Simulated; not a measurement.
# LuBi2O4Br, PBE: a self-consistent calculation at fixed positions

Program: an electronic-structure code (development build), plane waves with its own PAW datasets. The cell is strained, with displaced atoms. It was generated, and needn't be a real material.

## Input

Lengths are in Å, energies in eV and positions fractional. Keys for the starting density, mixing and convergence are left out.

```yaml
crystal:
  lattice:
    - [3.984312, -0.011396, 0.022406]
    - [-0.011396, 3.966431, 0.001702]
    - [0.053204, 0.004042, 9.230961]
  atoms:
    - { symbol: Lu, position: [0.985494, 0.004987, 0.985271] }
    - { symbol: Bi, position: [0.513744, 0.472824, 0.738105] }
    - { symbol: Bi, position: [0.438512, 0.502161, 0.243139] }
    - { symbol: O, position: [0.472919, 0.018301, 0.864029] }
    - { symbol: O, position: [0.056683, 0.531109, 0.846945] }
    - { symbol: O, position: [0.511681, 0.017993, 0.141252] }
    - { symbol: O, position: [0.002665, 0.491936, 0.153223] }
    - { symbol: Br, position: [0.068389, 0.988634, 0.503746] }
kpoints:
  mp_grid: { grid: [5, 5, 2], shift: [0.0, 0.0, 0.5] }
magnetization:
  spin_polarized: false
scf:
  occupations: { method: gaussian, width: 0.2217 }
  lower_state_search: "off"
hamiltonian:
  pseudopotentials: { kind: paw }
  xc: pbe
basis:
  ecutwfc: 420
```

## Result

- Free energy: -44582.7651 eV per cell, -5572.8456 eV per atom (its zero depends on the PAW datasets)
- Energy extrapolated to zero smearing: -44582.7651 eV per cell
- Valence electrons: 86
- k-points at the start of the run: 25
- Spin: not polarised

Electrons near each atom are the smooth valence density's integral over a sphere (radii in Å: Lu 1.40, Bi 1.40, O 0.95, Br 1.40). The spheres may overlap, only waves up to 11 Å⁻¹ are summed, and the values aren't ionic charges.

| Atom | Electrons |
|---|---|
| Lu 1 | 22.86 |
| Bi 2 | 12.75 |
| Bi 3 | 12.98 |
| O 4 | 5.71 |
| O 5 | 5.72 |
| O 6 | 5.69 |
| O 7 | 5.76 |
| Br 8 | 6.04 |

Long-wave Fourier components of the smooth valence density, as its integral over the cell times exp(-iG·r), in electrons:

| h k l | d, Å | Re | Im |
|---|---|---|---|
| 0 0 1 | 9.230 | 30.9 | 2.13 |
| 0 0 2 | 4.615 | -1.99 | 1.06 |
| 1 0 0 | 3.984 | 4.14 | -5.25 |
| 0 1 0 | 3.966 | 4.30 | -2.28 |
| 1 0 1 | 3.673 | 12.7 | 2.88 |
| 0 1 1 | 3.645 | 16.9 | 0.89 |
| 0 1 -1 | 3.643 | 15.4 | -3.08 |
| 1 0 -1 | 3.643 | 16.9 | 0.57 |
| 0 0 3 | 3.077 | -2.23 | 5.60 |
| 1 0 2 | 3.033 | 35.3 | 7.67 |
| 0 1 2 | 3.010 | 35.8 | 5.73 |
| 0 1 -2 | 3.007 | 38.0 | -4.17 |
| 1 0 -2 | 2.999 | 30.9 | -1.38 |
| 1 -1 0 | 2.819 | 15.3 | 1.37 |

This state isn't known to be the ground state.
